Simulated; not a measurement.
# Cl8Zr2, a composed functional: a self-consistent calculation at fixed positions

Program: an electronic-structure code (development build), plane waves with its own PAW datasets. The cell is a crystal's, with a point defect. It was generated, and needn't be a real material.

## Input

Lengths are in Å, energies in eV and positions fractional. Keys for the starting density, mixing and convergence are left out.

```yaml
crystal:
  lattice:
    - [6.23677, -0.188328, -0.109256]
    - [-0.219297, 7.250917, -0.175887]
    - [-2.128732, -0.078989, 5.695834]
  atoms:
    - { symbol: Cl, position: [0.242608, 0.132213, 0.003902] }
    - { symbol: Zr, position: [0.752055, 0.097114, 0.489728] }
    - { symbol: Cl, position: [0.776943, 0.889084, 0.015471] }
    - { symbol: Cl, position: [0.20265, 0.88794, 0.464763] }
    - { symbol: Cl, position: [0.986792, 0.154965, 0.248808] }
    - { symbol: Zr, position: [0.989668, 0.833816, 0.733675] }
    - { symbol: Cl, position: [0.764391, 0.374013, 0.02311] }
    - { symbol: Cl, position: [0.249472, 0.369434, 0.444928] }
    - { symbol: Cl, position: [0.254718, 0.629326, 0.979462] }
    - { symbol: Cl, position: [0.714211, 0.650016, 0.4889] }
kpoints:
  mp_grid: { grid: [3, 3, 3], shift: [0.0, 0.0, 0.0] }
magnetization:
  spin_polarized: false
scf:
  occupations: { method: fermi_dirac }
  lower_state_search: "off"
hamiltonian:
  pseudopotentials: { kind: paw }
  xc: { exchange: r2scan, correlation: pbe }
basis:
  ecutwfc: 500
```

## Result

- Free energy: -17062.4968 eV per cell, -1706.2497 eV per atom (its zero depends on the PAW datasets)
- Energy extrapolated to zero smearing: -17062.3675 eV per cell
- Valence electrons: 80
- k-points at the start of the run: 14
- Spin: not polarised

Electrons near each atom are the smooth valence density's integral over a sphere (radii in Å: Cl 1.28, Zr 1.40). The spheres may overlap, only waves up to 11 Å⁻¹ are summed, and the values aren't ionic charges.

| Atom | Electrons |
|---|---|
| Cl 1 | 6.24 |
| Zr 2 | 9.90 |
| Cl 3 | 6.26 |
| Cl 4 | 6.28 |
| Cl 5 | 6.41 |
| Zr 6 | 10.30 |
| Cl 7 | 6.17 |
| Cl 8 | 6.17 |
| Cl 9 | 6.26 |
| Cl 10 | 6.37 |

Long-wave Fourier components of the smooth valence density, as the integral over the cell of the density times exp(-iG·r), in electrons:

| h k l | d, Å | Re | Im |
|---|---|---|---|
| 0 1 0 | 7.234 | 13.9 | 2.03 |
| 1 0 0 | 5.792 | 17.3 | 4.33 |
| 0 0 1 | 5.652 | -3.64 | -1.26 |
| 1 0 -1 | 5.088 | 0.22 | -6.92 |
| 1 -1 0 | 4.695 | 9.55 | 1.38 |
| 0 1 -1 | 4.567 | 8.22 | -1.71 |
| 1 1 0 | 4.366 | 9.68 | 7.31 |
| 0 1 1 | 4.348 | -16.8 | 0.61 |
| 1 -1 -1 | 4.201 | -12.3 | -3.32 |
| 1 1 -1 | 4.124 | 9.02 | -4.65 |
| 0 2 0 | 3.617 | -3.44 | -0.01 |
| 1 0 1 | 3.459 | -0.31 | -0.93 |
| 1 -1 1 | 3.216 | 6.49 | -0.95 |
| 1 -2 0 | 3.176 | -4.96 | -3.09 |

This state isn't known to be the ground state.
